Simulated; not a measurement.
# CaGaH2Sr, a composed functional: a self-consistent calculation at fixed positions

Program: an electronic-structure code (development build), plane waves with its own PAW datasets. The cell is a crystal's, with a point defect. It was generated, and needn't be a real material.

## Input

Lengths are in Å, energies in eV and positions fractional. Keys for the starting density, mixing and convergence are left out.

```yaml
crystal:
  lattice:
    - [2.373492, 3.775398, -0.19158]
    - [-2.385896, 3.78256, -0.101814]
    - [-0.096014, -0.181182, 4.898204]
  atoms:
    - { symbol: Ca, position: [0.324038, 0.319912, 0.471842] }
    - { symbol: Ga, position: [0.681459, 0.665023, 0.567636] }
    - { symbol: H, position: [0.351357, 0.313556, 0.091424] }
    - { symbol: H, position: [0.68543, 0.663903, 0.890579] }
    - { symbol: Sr, position: [0.033089, 0.98754, 0.011264] }
kpoints:
  mp_grid: { grid: [3, 3, 3], shift: [0, 0, 0] }
magnetization:
  spin_polarized: false
scf:
  occupations: { method: gaussian, width: 0.0569 }
hamiltonian:
  pseudopotentials: { kind: paw }
  xc:
    exchange: pbe
    correlation: pbe
    exx: { coeff: 0.303, omega: 0.326 }
basis:
  ecutwfc: 420
```

## Result

The hybrid ran on the mesh above. Its free energy and density were then corrected to a 5×5×4 mesh, by adding the change that a PBE run showed between the two meshes.

- Free energy: -9180.1464 eV per cell, -1836.0293 eV per atom (its zero depends on the PAW datasets)
- Valence electrons: 35
- k-points at the start of the run: 14
- Spin: not polarised

Electrons near each atom are the smooth valence density's integral over a sphere (radii in Å: Ca 1.40, Ga 1.40, H 0.66, Sr 1.40). The spheres may overlap, only waves up to 11 Å⁻¹ are summed, and the values aren't ionic charges.

| Atom | Electrons |
|---|---|
| Ca 1 | 8.73 |
| Ga 2 | 12.34 |
| H 3 | 0.70 |
| H 4 | 0.68 |
| Sr 5 | 8.02 |

Long-wave Fourier components of the smooth valence density, as its integral over the cell times exp(-iG·r), in electrons:

| h k l | d, Å | Re | Im |
|---|---|---|---|
| 0 0 1 | 4.885 | -9.41 | 2.80 |
| 0 1 0 | 4.033 | -2.87 | 3.15 |
| 1 0 0 | 4.014 | -2.30 | 2.13 |
| 1 1 0 | 3.771 | -5.04 | -3.92 |
| 1 0 -1 | 3.218 | 15.7 | -2.38 |
| 0 1 -1 | 3.122 | 15.9 | -0.08 |
| 1 1 -1 | 3.101 | 7.65 | 3.99 |
| 0 1 1 | 3.098 | 5.88 | -3.81 |
| 1 0 1 | 2.996 | 4.64 | -4.87 |
| 1 1 1 | 2.881 | 16.0 | 0.28 |
| 0 0 2 | 2.442 | 13.7 | -4.89 |
| 1 -1 0 | 2.378 | 16.6 | -2.08 |
| 1 2 0 | 2.228 | 15.7 | 0.32 |
| 2 1 0 | 2.218 | 15.3 | -1.59 |

This state isn't known to be the ground state.
